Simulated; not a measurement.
# Rh3SmB, r2SCAN +U: a self-consistent calculation at fixed positions

Program: an electronic-structure code (development build), plane waves with its own PAW datasets. The cell matches entry 1511314 of the Crystallography Open Database, at 1.045 times its volume per atom.

## Input

Lengths are in Å, energies in eV and positions fractional. Keys for the starting density, mixing and convergence are left out.

```yaml
crystal:
  lattice:
    - [4.25718772, 0.0, 0.0]
    - [0.0, 4.25718772, 0.0]
    - [0.0, 0.0, 4.25718772]
  atoms:
    - { symbol: Rh, position: [0.0, 0.5, 0.5] }
    - { symbol: Rh, position: [0.5, 0.0, 0.5] }
    - { symbol: Rh, position: [0.5, 0.5, 0.0] }
    - { symbol: Sm, position: [0.0, 0.0, 0.0] }
    - { symbol: B, position: [0.5, 0.5, 0.5] }
kpoints:
  mp_grid: { grid: [4, 4, 4], shift: [0.0, 0.0, 0.0] }
magnetization:
  spin_polarized: true
scf:
  occupations: { method: gaussian, width: 0.1461 }
hamiltonian:
  pseudopotentials: { kind: paw }
  xc: r2scan
  hubbard:
    projectors: all-electron-ortho-atomic
    sites: [{ species: Sm, l: f, u_eff: 5.71 }]
basis:
  ecutwfc: 500
```

## Result

- Free energy: -27663.3078 eV per cell, -5532.6616 eV per atom (its zero depends on the PAW datasets)
- Energy extrapolated to zero smearing: -27663.2962 eV per cell
- Valence electrons: 70
- k-points at the start of the run: 36 (the crystal's symmetry wasn't imposed)
- Spin: collinear
- Total spin moment of the cell: about -4.8 μB

Electrons near each atom are the smooth valence density's integral over a sphere (radii in Å: Rh 1.40, Sm 1.40, B 1.15). The spheres may overlap, only waves up to 11 Å⁻¹ are summed, and the values aren't ionic charges. The spin moments are the program's own, from other spheres that don't overlap.

| Atom | Electrons | Spin moment, μB |
|---|---|---|
| Rh 1 | 16.42 | 0.10 |
| Rh 2 | 16.42 | 0.10 |
| Rh 3 | 16.42 | 0.10 |
| Sm 4 | 13.65 | -5.07 |
| B 5 | 3.25 | 0.00 |

Eigenvalues of the Hubbard occupation matrices (spin up; spin down):

- Sm 4 4f: 0.00 0.01 0.01 0.01 0.01 0.01 0.01; 0.02 0.02 1.00 1.00 1.00 1.00 1.00

Long-wave Fourier components of the smooth valence density, as its integral over the cell times exp(-iG·r), in electrons:

| h k l | d, Å | Re | Im |
|---|---|---|---|
| 0 0 1 | 4.257 | -4.10 | 0.00 |
| 0 1 0 | 4.257 | -4.10 | 0.00 |
| 1 0 0 | 4.257 | -4.10 | 0.00 |
| 0 1 1 | 3.010 | -0.88 | 0.00 |
| 0 1 -1 | 3.010 | -0.87 | 0.00 |
| 1 0 1 | 3.010 | -0.87 | 0.00 |
| 1 0 -1 | 3.010 | -0.87 | 0.00 |
| 1 1 0 | 3.010 | -0.87 | 0.00 |
| 1 -1 0 | 3.010 | -0.87 | 0.00 |
| 1 1 1 | 2.458 | 32.2 | 0.00 |
| 1 1 -1 | 2.458 | 32.3 | 0.00 |
| 1 -1 1 | 2.458 | 32.3 | 0.00 |
| 1 -1 -1 | 2.458 | 32.2 | 0.00 |
| 0 0 2 | 2.129 | 28.0 | 0.00 |

This state isn't known to be the ground state. An open f shell has many self-consistent states, and a run often ends in a higher one.
